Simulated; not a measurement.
# C, PBE: a self-consistent calculation at fixed positions

Program: an electronic-structure code (development build), plane waves with its own PAW datasets. The system is an isolated atom, molecule or cluster in a periodic box.

## Input

Lengths are in Å, energies in eV and positions fractional. Keys for the starting density, mixing and convergence are left out.

```yaml
crystal:
  lattice:
    - [7.94267, 0.0, 0.0]
    - [0.0, 8.279282, 0.0]
    - [0.0, 0.0, 6.401296]
  atoms:
    - { symbol: C, position: [0.289973, 0.033693, 0.32804] }
kpoints:
  mp_grid: { grid: [1, 1, 1], shift: [0.0, 0.0, 0.0] }
magnetization:
  spin_polarized: false
scf:
  occupations: { method: fermi_dirac }
  lower_state_search: "off"
hamiltonian:
  pseudopotentials: { kind: paw }
  xc: pbe
basis:
  ecutwfc: 420
```

## Result

- Free energy: -242.0789 eV per cell, -242.0789 eV per atom (its zero depends on the PAW datasets)
- Energy extrapolated to zero smearing: -241.8880 eV per cell
- Valence electrons: 4
- k-points at the start of the run: 1
- Spin: not polarised

Electrons near each atom are the smooth valence density's integral over a sphere (radii in Å: C 1.06). The spheres may overlap, only waves up to 11 Å⁻¹ are summed, and the values aren't ionic charges.

| Atom | Electrons |
|---|---|
| C 1 | 2.86 |

Long-wave Fourier components of the smooth valence density, as its integral over the cell times exp(-iG·r), in electrons:

| h k l | d, Å | Re | Im |
|---|---|---|---|
| 0 1 0 | 8.279 | 3.55 | -0.76 |
| 1 0 0 | 7.943 | -0.90 | -3.49 |
| 0 0 1 | 6.401 | -1.61 | -3.02 |
| 1 1 0 | 5.732 | -1.47 | -2.95 |
| 1 -1 0 | 5.732 | -0.13 | -3.29 |
| 0 1 1 | 5.064 | -2.02 | -2.39 |
| 0 1 -1 | 5.064 | -0.86 | 3.01 |
| 1 0 1 | 4.984 | -2.29 | 2.10 |
| 1 0 -1 | 4.984 | 3.02 | 0.74 |
| 1 1 1 | 4.270 | -1.65 | 2.32 |
| 1 1 -1 | 4.270 | 2.85 | 0.08 |
| 1 -1 1 | 4.270 | -2.46 | 1.44 |
| 1 -1 -1 | 4.270 | 2.57 | 1.24 |
| 0 2 0 | 4.140 | 2.54 | -1.14 |

This state isn't known to be the ground state.
